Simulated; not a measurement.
# Ge3Pd3Ta3, HSE06: a self-consistent calculation at fixed positions

Program: an electronic-structure code (development build), plane waves with its own PAW datasets. The cell is a known structure type with other elements put in, at an estimated volume. It was generated, and needn't be a real material.

## Input

Lengths are in Å, energies in eV and positions fractional. Keys for the starting density, mixing and convergence are left out.

```yaml
crystal:
  lattice:
    - [3.369204, 5.835631, 0.0]
    - [-3.369204, 5.835631, 0.0]
    - [0.0, 0.0, 3.63056]
  atoms:
    - { symbol: Ge, position: [0.3333, 0.3334, 0.0] }
    - { symbol: Ge, position: [0.6667, 0.6666, 0.0] }
    - { symbol: Ge, position: [0.0, 0.0, 0.5] }
    - { symbol: Pd, position: [0.2589, 0.7411, 0.0] }
    - { symbol: Pd, position: [0.7411, 0.0, 0.0] }
    - { symbol: Pd, position: [0.0, 0.2589, 0.0] }
    - { symbol: Ta, position: [0.5914, 0.4086, 0.5] }
    - { symbol: Ta, position: [0.4086, 0.0, 0.5] }
    - { symbol: Ta, position: [0.0, 0.5914, 0.5] }
kpoints:
  mp_grid: { grid: [2, 2, 4], shift: [0, 0, 0] }
magnetization:
  spin_polarized: false
scf:
  occupations: { method: fermi_dirac }
hamiltonian:
  pseudopotentials: { kind: paw }
  xc: hse06
basis:
  ecutwfc: 420
```

## Result

The hybrid ran on the mesh above. Its free energy and density were then corrected to a 3×3×5 mesh, by adding the change that a PBE run showed between the two meshes.

- Free energy: -63615.4414 eV per cell, -7068.3824 eV per atom (its zero depends on the PAW datasets)
- Valence electrons: 135
- k-points at the start of the run: 9
- Spin: not polarised

Electrons near each atom are the smooth valence density's integral over a sphere (radii in Å: Ge 1.40, Pd 1.40, Ta 1.40). The spheres may overlap, only waves up to 11 Å⁻¹ are summed, and the values aren't ionic charges.

| Atom | Electrons |
|---|---|
| Ge 1 | 13.55 |
| Ge 2 | 13.55 |
| Ge 3 | 13.55 |
| Pd 4 | 17.67 |
| Pd 5 | 17.67 |
| Pd 6 | 17.67 |
| Ta 7 | 11.00 |
| Ta 8 | 11.00 |
| Ta 9 | 11.00 |

Long-wave Fourier components of the smooth valence density, as its integral over the cell times exp(-iG·r), in electrons:

| h k l | d, Å | Re | Im |
|---|---|---|---|
| 0 1 0 | 5.836 | 6.95 | 0.00 |
| 1 0 0 | 5.836 | 6.97 | 0.00 |
| 1 1 0 | 5.836 | 6.97 | 0.00 |
| 0 0 1 | 3.631 | 26.8 | 0.00 |
| 1 2 0 | 3.369 | 7.50 | 12.1 |
| 1 -1 0 | 3.369 | 7.50 | 12.1 |
| 2 1 0 | 3.369 | 7.50 | -12.1 |
| 0 1 1 | 3.083 | -4.58 | 0.00 |
| 0 1 -1 | 3.083 | -4.58 | 0.00 |
| 1 0 1 | 3.083 | -4.57 | 0.00 |
| 1 0 -1 | 3.083 | -4.57 | 0.00 |
| 1 1 1 | 3.083 | -4.57 | 0.00 |
| 1 1 -1 | 3.083 | -4.57 | 0.00 |
| 0 2 0 | 2.918 | 0.06 | 0.00 |

This state isn't known to be the ground state.
